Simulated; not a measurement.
# S8CuFeCr4, a composed functional: a self-consistent calculation at fixed positions

Program: an electronic-structure code (development build), plane waves with its own PAW datasets. The cell is strained, with displaced atoms. It was generated, and needn't be a real material.

## Input

Lengths are in Å, energies in eV and positions fractional. Keys for the starting density, mixing and convergence are left out.

```yaml
crystal:
  lattice:
    - [0.112247, 4.814202, 4.833508]
    - [5.209017, -0.052112, 4.997866]
    - [5.070059, 4.839603, 0.086846]
  atoms:
    - { symbol: S, position: [0.63325, 0.599786, 0.601963] }
    - { symbol: S, position: [0.134529, 0.60585, 0.633331] }
    - { symbol: S, position: [0.651756, 0.582553, 0.135764] }
    - { symbol: S, position: [0.614832, 0.155643, 0.604472] }
    - { symbol: S, position: [0.116092, 0.13954, 0.144618] }
    - { symbol: S, position: [0.576798, 0.134985, 0.124506] }
    - { symbol: S, position: [0.133649, 0.17494, 0.600794] }
    - { symbol: S, position: [0.191801, 0.569339, 0.110065] }
    - { symbol: Cu, position: [0.747028, 0.742979, 0.739047] }
    - { symbol: Fe, position: [0.030127, 0.9908, 0.989277] }
    - { symbol: Cr, position: [0.4024, 0.3824, 0.349844] }
    - { symbol: Cr, position: [0.86665, 0.370794, 0.357372] }
    - { symbol: Cr, position: [0.366098, 0.400253, 0.858026] }
    - { symbol: Cr, position: [0.377145, 0.870737, 0.349224] }
kpoints:
  mp_grid: { grid: [3, 3, 3], shift: [0.0, 0.5, 0.0] }
magnetization:
  spin_polarized: false
scf:
  occupations: { method: methfessel_paxton, width: 0.1246 }
  lower_state_search: "off"
hamiltonian:
  pseudopotentials: { kind: paw }
  xc: { exchange: rpbe, correlation: lyp }
basis:
  ecutwfc: 420
```

## Result

- Free energy: -31903.6551 eV per cell, -2278.8325 eV per atom (its zero depends on the PAW datasets)
- Energy extrapolated to zero smearing: -31903.6583 eV per cell
- Valence electrons: 139
- k-points at the start of the run: 14
- Spin: not polarised

Electrons near each atom are the smooth valence density's integral over a sphere (radii in Å: S 1.32, Cu 1.40, Fe 1.40, Cr 1.40). The spheres may overlap, only waves up to 11 Å⁻¹ are summed, and the values aren't ionic charges.

| Atom | Electrons |
|---|---|
| S 1 | 5.49 |
| S 2 | 5.54 |
| S 3 | 5.69 |
| S 4 | 5.50 |
| S 5 | 5.57 |
| S 6 | 5.47 |
| S 7 | 5.43 |
| S 8 | 5.60 |
| Cu 9 | 18.81 |
| Fe 10 | 15.56 |
| Cr 11 | 13.87 |
| Cr 12 | 13.82 |
| Cr 13 | 13.84 |
| Cr 14 | 13.34 |

Long-wave Fourier components of the smooth valence density, as its integral over the cell times exp(-iG·r), in electrons:

| h k l | d, Å | Re | Im |
|---|---|---|---|
| 0 1 0 | 5.831 | -10.6 | -2.66 |
| 1 1 1 | 5.747 | -5.83 | -3.66 |
| 0 0 1 | 5.621 | -2.72 | -3.10 |
| 1 0 0 | 5.580 | -7.13 | -2.80 |
| 0 1 1 | 5.078 | -5.83 | -0.40 |
| 1 1 0 | 4.867 | 0.39 | -3.01 |
| 1 0 1 | 4.853 | -1.57 | -2.98 |
| 1 2 1 | 3.606 | 27.7 | 1.47 |
| 1 -1 0 | 3.517 | 27.9 | -2.23 |
| 1 1 2 | 3.500 | 26.7 | 8.91 |
| 0 1 -1 | 3.464 | 28.6 | 1.69 |
| 1 0 -1 | 3.429 | 26.1 | -9.70 |
| 2 1 1 | 3.410 | 27.4 | -2.82 |
| 0 2 1 | 3.090 | 33.6 | -22.7 |

This state isn't known to be the ground state.
